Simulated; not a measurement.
# Au4Nb4As4, a composed functional: a self-consistent calculation at fixed positions

Program: an electronic-structure code (development build), plane waves with its own PAW datasets. The cell is a known structure type with other elements put in, then strained and with its atoms displaced. It was generated, and needn't be a real material.

## Input

Lengths are in Å, energies in eV and positions fractional. Keys for the starting density, mixing and convergence are left out.

```yaml
crystal:
  lattice:
    - [6.455351, 0.077883, 0.168317]
    - [0.046921, 3.965135, -0.004855]
    - [0.196326, -0.0094, 7.639419]
  atoms:
    - { symbol: Au, position: [0.853463, 0.239567, 0.06925] }
    - { symbol: Au, position: [0.638041, 0.758691, 0.556161] }
    - { symbol: Au, position: [0.351365, 0.244208, 0.446856] }
    - { symbol: Au, position: [0.138467, 0.766467, 0.938003] }
    - { symbol: Nb, position: [0.972154, 0.239674, 0.678867] }
    - { symbol: Nb, position: [0.533942, 0.750109, 0.183794] }
    - { symbol: Nb, position: [0.467175, 0.256063, 0.818451] }
    - { symbol: Nb, position: [0.028693, 0.746297, 0.311741] }
    - { symbol: As, position: [0.24579, 0.25745, 0.119527] }
    - { symbol: As, position: [0.256918, 0.757515, 0.617098] }
    - { symbol: As, position: [0.748268, 0.246723, 0.381653] }
    - { symbol: As, position: [0.756361, 0.761969, 0.879422] }
kpoints:
  mp_grid: { grid: [3, 5, 3], shift: [0.5, 0.5, 0.0] }
magnetization:
  spin_polarized: false
scf:
  occupations: { method: fermi_dirac }
  lower_state_search: "off"
hamiltonian:
  pseudopotentials: { kind: paw }
  xc: { exchange: b88, correlation: pbe }
basis:
  ecutwfc: 420
```

## Result

- Free energy: -90495.0461 eV per cell, -7541.2538 eV per atom (its zero depends on the PAW datasets)
- Energy extrapolated to zero smearing: -90494.8781 eV per cell
- Valence electrons: 188
- k-points at the start of the run: 23
- Spin: not polarised

Electrons near each atom are the smooth valence density's integral over a sphere (radii in Å: Au 1.40, Nb 1.40, As 1.40). The spheres may overlap, only waves up to 11 Å⁻¹ are summed, and the values aren't ionic charges.

| Atom | Electrons |
|---|---|
| Au 1 | 18.26 |
| Au 2 | 18.28 |
| Au 3 | 18.28 |
| Au 4 | 18.24 |
| Nb 5 | 11.32 |
| Nb 6 | 11.32 |
| Nb 7 | 11.32 |
| Nb 8 | 11.34 |
| As 9 | 14.57 |
| As 10 | 14.70 |
| As 11 | 14.67 |
| As 12 | 14.56 |

Long-wave Fourier components of the smooth valence density, as its integral over the cell times exp(-iG·r), in electrons:

| h k l | d, Å | Re | Im |
|---|---|---|---|
| 0 0 1 | 7.632 | -1.02 | -0.78 |
| 1 0 0 | 6.447 | 0.45 | -0.14 |
| 1 0 1 | 5.056 | 23.3 | -0.12 |
| 1 0 -1 | 4.804 | 19.4 | 1.78 |
| 0 1 0 | 3.964 | 4.86 | -0.07 |
| 0 0 2 | 3.816 | 21.2 | -1.76 |
| 0 1 -1 | 3.523 | 20.6 | -1.22 |
| 0 1 1 | 3.513 | -20.0 | 2.25 |
| 1 1 0 | 3.414 | 0.62 | 0.66 |
| 1 0 2 | 3.361 | -12.6 | -1.01 |
| 1 -1 0 | 3.341 | 1.85 | 1.39 |
| 2 0 0 | 3.224 | -26.0 | 0.12 |
| 1 0 -2 | 3.212 | 9.47 | -1.52 |
| 1 1 1 | 3.145 | 4.04 | 2.79 |

This state isn't known to be the ground state.
